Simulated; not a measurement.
# AmSb, PBE: a self-consistent calculation at fixed positions

Program: an electronic-structure code (development build), plane waves with its own PAW datasets. The cell matches entry 1008975 of the Crystallography Open Database, at 1.017 times its volume per atom.

## Input

Lengths are in Å, energies in eV and positions fractional. Keys for the starting density, mixing and convergence are left out.

```yaml
crystal:
  lattice:
    - [0.0, 3.13794, 3.13794]
    - [3.13794, 0.0, 3.13794]
    - [3.13794, 3.13794, 0.0]
  atoms:
    - { symbol: Am, position: [0.0, 0.0, 0.0] }
    - { symbol: Sb, position: [0.5, 0.5, 0.5] }
kpoints:
  mp_grid: { grid: [5, 5, 5], shift: [0.0, 0.0, 0.0] }
magnetization:
  spin_polarized: false
scf:
  occupations: { method: fermi_dirac }
  lower_state_search: "off"
hamiltonian:
  pseudopotentials: { kind: paw }
  xc: pbe
basis:
  ecutwfc: 420
```

## Result

- Free energy: -22097.1648 eV per cell, -11048.5824 eV per atom (its zero depends on the PAW datasets)
- Energy extrapolated to zero smearing: -22096.7998 eV per cell
- Valence electrons: 32
- k-points at the start of the run: 10
- Spin: not polarised

Electrons near each atom are the smooth valence density's integral over a sphere (radii in Å: Am 1.40, Sb 1.40). The spheres may overlap, only waves up to 11 Å⁻¹ are summed, and the values aren't ionic charges.

| Atom | Electrons |
|---|---|
| Am 1 | 14.30 |
| Sb 2 | 13.27 |

Long-wave Fourier components of the smooth valence density, as the integral over the cell of the density times exp(-iG·r), in electrons:

| h k l | d, Å | Re | Im |
|---|---|---|---|
| 0 0 1 | 3.623 | 0.02 | 0.00 |
| 0 1 0 | 3.623 | 0.02 | 0.00 |
| 1 0 0 | 3.623 | 0.02 | 0.00 |
| 1 1 1 | 3.623 | 0.02 | 0.00 |
| 0 1 1 | 3.138 | 18.2 | 0.00 |
| 1 0 1 | 3.138 | 18.2 | 0.00 |
| 1 1 0 | 3.138 | 18.2 | 0.00 |
| 0 1 -1 | 2.219 | 12.2 | 0.00 |
| 1 0 -1 | 2.219 | 12.2 | 0.00 |
| 1 1 2 | 2.219 | 12.2 | 0.00 |
| 1 2 1 | 2.219 | 12.2 | 0.00 |
| 1 -1 0 | 2.219 | 12.2 | 0.00 |
| 2 1 1 | 2.219 | 12.2 | 0.00 |
| 0 1 2 | 1.892 | -1.26 | 0.00 |

This state isn't known to be the ground state.
